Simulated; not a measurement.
# P2Pd2SrY2As2, a composed functional: a self-consistent calculation at fixed positions

Program: an electronic-structure code (development build), plane waves with its own PAW datasets. The cell is a stack of two films. It was generated, and needn't be a real material.

## Input

Lengths are in Å, energies in eV and positions fractional. Keys for the starting density, mixing and convergence are left out.

```yaml
crystal:
  lattice:
    - [4.09279, -0.005336, -0.015615]
    - [0.005336, -4.028411, 0.027095]
    - [-0.041468, -0.071957, 10.780353]
  atoms:
    - { symbol: P, position: [0.535068, 0.994198, 0.254094] }
    - { symbol: P, position: [0.507099, 0.893475, 0.068268] }
    - { symbol: Pd, position: [0.565565, 0.467358, 0.412295] }
    - { symbol: Pd, position: [0.024265, 0.870414, 0.399528] }
    - { symbol: Sr, position: [0.018484, 0.371982, 0.161246] }
    - { symbol: "Y", position: [0.67655, 0.722004, 0.619326] }
    - { symbol: "Y", position: [0.227119, 0.253347, 0.852136] }
    - { symbol: As, position: [0.233679, 0.276128, 0.59547] }
    - { symbol: As, position: [0.672396, 0.744052, 0.855256] }
kpoints:
  mp_grid: { grid: [5, 5, 2], shift: [0.5, 0.0, 0.0] }
magnetization:
  spin_polarized: false
scf:
  occupations: { method: fermi_dirac }
  lower_state_search: "off"
hamiltonian:
  pseudopotentials: { kind: paw }
  xc:
    exchange: { pbe: { weight: 1.0, kappa: 0.456, mu: 0.2257 } }
    correlation: { pbe: { weight: 1.0, beta: 0.0462 } }
basis:
  ecutwfc: 420
```

## Result

- Free energy: -36424.6796 eV per cell, -4047.1866 eV per atom (its zero depends on the PAW datasets)
- Energy extrapolated to zero smearing: -36424.6108 eV per cell
- Valence electrons: 108
- k-points at the start of the run: 26
- Spin: not polarised

Electrons near each atom are the smooth valence density's integral over a sphere (radii in Å: P 1.39, Pd 1.40, Sr 1.40, Y 1.40, As 1.40). The spheres may overlap, only waves up to 11 Å⁻¹ are summed, and the values aren't ionic charges.

| Atom | Electrons |
|---|---|
| P 1 | 4.92 |
| P 2 | 4.85 |
| Pd 3 | 17.51 |
| Pd 4 | 17.37 |
| Sr 5 | 8.24 |
| Y 6 | 9.25 |
| Y 7 | 8.99 |
| As 8 | 14.36 |
| As 9 | 14.42 |

Long-wave Fourier components of the smooth valence density, as its integral over the cell times exp(-iG·r), in electrons:

| h k l | d, Å | Re | Im |
|---|---|---|---|
| 0 0 1 | 10.779 | -24.3 | 1.03 |
| 0 0 2 | 5.390 | 6.90 | 19.5 |
| 1 0 0 | 4.093 | -5.09 | 1.60 |
| 0 1 0 | 4.028 | -7.09 | 4.85 |
| 1 0 -1 | 3.836 | -2.45 | 11.8 |
| 1 0 1 | 3.817 | 0.15 | -3.48 |
| 0 1 1 | 3.790 | 5.31 | 0.43 |
| 0 1 -1 | 3.757 | 5.89 | 2.26 |
| 0 0 3 | 3.593 | -9.19 | -3.64 |
| 1 0 -2 | 3.272 | 9.76 | 1.31 |
| 0 1 2 | 3.248 | -20.5 | 1.07 |
| 1 0 2 | 3.248 | -13.4 | -6.52 |
| 0 1 -2 | 3.206 | 14.6 | -1.75 |
| 1 1 0 | 2.875 | -13.6 | -6.68 |

This state isn't known to be the ground state.
